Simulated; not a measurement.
# Cu2P4Ho2, PBE: a self-consistent calculation at fixed positions

Program: an electronic-structure code (development build), plane waves with its own PAW datasets. The cell is strained, with displaced atoms. It was generated, and needn't be a real material.

## Input

Lengths are in Å, energies in eV and positions fractional. Keys for the starting density, mixing and convergence are left out.

```yaml
crystal:
  lattice:
    - [2.680304, 2.723942, 0.005401]
    - [2.67335, -2.71703, 0.008761]
    - [-0.025904, 0.006109, -9.854706]
  atoms:
    - { symbol: Cu, position: [0.244498, 0.218786, 0.506031] }
    - { symbol: Cu, position: [0.749075, 0.752723, 0.497272] }
    - { symbol: P, position: [0.265327, 0.236555, 0.00488] }
    - { symbol: P, position: [0.755441, 0.739899, 0.998324] }
    - { symbol: Ho, position: [0.26299, 0.723166, 0.759192] }
    - { symbol: Ho, position: [0.732455, 0.260058, 0.238717] }
    - { symbol: P, position: [0.26634, 0.764165, 0.339181] }
    - { symbol: P, position: [0.751611, 0.23856, 0.659024] }
kpoints:
  mp_grid: { grid: [5, 5, 2], shift: [0.5, 0.5, 0.0] }
magnetization:
  spin_polarized: false
scf:
  occupations: { method: fermi_dirac }
  lower_state_search: "off"
hamiltonian:
  pseudopotentials: { kind: paw }
  xc: pbe
basis:
  ecutwfc: 420
```

## Result

- Free energy: -38913.0832 eV per cell, -4864.1354 eV per atom (its zero depends on the PAW datasets)
- Energy extrapolated to zero smearing: -38912.4318 eV per cell
- Valence electrons: 100
- k-points at the start of the run: 26
- Spin: not polarised

Electrons near each atom are the smooth valence density's integral over a sphere (radii in Å: Cu 1.40, P 1.39, Ho 1.40). The spheres may overlap, only waves up to 11 Å⁻¹ are summed, and the values aren't ionic charges.

| Atom | Electrons |
|---|---|
| Cu 1 | 18.75 |
| Cu 2 | 18.73 |
| P 3 | 4.28 |
| P 4 | 4.28 |
| Ho 5 | 18.99 |
| Ho 6 | 18.99 |
| P 7 | 4.63 |
| P 8 | 4.65 |

Long-wave Fourier components of the smooth valence density, as its integral over the cell times exp(-iG·r), in electrons:

| h k l | d, Å | Re | Im |
|---|---|---|---|
| 0 0 1 | 9.855 | -30.1 | 0.28 |
| 0 0 2 | 4.927 | 3.37 | -1.33 |
| 1 0 0 | 3.821 | -2.98 | 0.00 |
| 0 1 0 | 3.811 | 0.26 | 0.11 |
| 1 0 -1 | 3.566 | -27.2 | -0.55 |
| 0 1 -1 | 3.560 | 21.2 | 1.03 |
| 1 0 1 | 3.559 | 25.8 | 0.87 |
| 0 1 1 | 3.549 | -28.5 | -2.00 |
| 0 0 3 | 3.285 | -27.3 | 0.79 |
| 1 0 -2 | 3.024 | -1.98 | 0.30 |
| 0 1 -2 | 3.021 | 14.6 | 0.73 |
| 1 0 2 | 3.015 | 7.94 | 0.04 |
| 0 1 2 | 3.008 | -2.28 | 0.08 |
| 1 -1 0 | 2.720 | 2.87 | -1.23 |

This state isn't known to be the ground state.
